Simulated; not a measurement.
# Ag4Ca2, a composed functional: a self-consistent calculation at fixed positions

Program: an electronic-structure code (development build), plane waves with its own PAW datasets. The cell is disordered. It was generated, and needn't be a real material.

## Input

Lengths are in Å, energies in eV and positions fractional. Keys for the starting density, mixing and convergence are left out.

```yaml
crystal:
  lattice:
    - [5.274398, -0.087614, -0.600119]
    - [-0.500119, 6.19643, -0.425958]
    - [0.462653, -0.182008, 4.610674]
  atoms:
    - { symbol: Ag, position: [0.623721, 0.470258, 0.672688] }
    - { symbol: Ag, position: [0.289785, 0.492355, 0.187548] }
    - { symbol: Ag, position: [0.225408, 0.746727, 0.726665] }
    - { symbol: Ag, position: [0.749006, 0.237855, 0.138807] }
    - { symbol: Ca, position: [0.111165, 0.20243, 0.639116] }
    - { symbol: Ca, position: [0.848137, 0.775083, 0.213215] }
kpoints:
  mp_grid: { grid: [4, 3, 4], shift: [0.5, 0.5, 0.0] }
magnetization:
  spin_polarized: false
scf:
  occupations: { method: fermi_dirac }
  lower_state_search: "off"
hamiltonian:
  pseudopotentials: { kind: paw }
  xc: { exchange: slater, correlation: lyp }
basis:
  ecutwfc: 420
```

## Result

- Free energy: -33112.3906 eV per cell, -5518.7318 eV per atom (its zero depends on the PAW datasets)
- Energy extrapolated to zero smearing: -33112.3551 eV per cell
- Valence electrons: 96
- k-points at the start of the run: 24
- Spin: not polarised

Electrons near each atom are the smooth valence density's integral over a sphere (radii in Å: Ag 1.40, Ca 1.40). The spheres may overlap, only waves up to 11 Å⁻¹ are summed, and the values aren't ionic charges.

| Atom | Electrons |
|---|---|
| Ag 1 | 18.06 |
| Ag 2 | 18.06 |
| Ag 3 | 18.02 |
| Ag 4 | 18.02 |
| Ca 5 | 8.45 |
| Ca 6 | 8.41 |

Long-wave Fourier components of the smooth valence density, as the integral over the cell of the density times exp(-iG·r), in electrons:

| h k l | d, Å | Re | Im |
|---|---|---|---|
| 0 1 0 | 6.164 | -29.2 | -3.70 |
| 1 0 0 | 5.287 | -2.78 | -2.87 |
| 0 0 1 | 4.605 | 3.51 | 1.41 |
| 1 -1 0 | 4.206 | -5.03 | 1.78 |
| 0 1 -1 | 3.915 | 13.6 | -5.11 |
| 1 1 0 | 3.845 | 36.7 | 8.47 |
| 1 0 -1 | 3.513 | -10.5 | 8.25 |
| 0 1 1 | 3.499 | -11.3 | -4.64 |
| 1 0 1 | 3.434 | 11.8 | 1.71 |
| 1 -1 1 | 3.205 | 8.28 | 7.02 |
| 1 1 -1 | 3.091 | -21.5 | 0.73 |
| 0 2 0 | 3.082 | -10.9 | 1.99 |
| 1 -1 -1 | 3.015 | -28.0 | 8.82 |
| 1 1 1 | 2.830 | 25.4 | 23.1 |

This state isn't known to be the ground state.
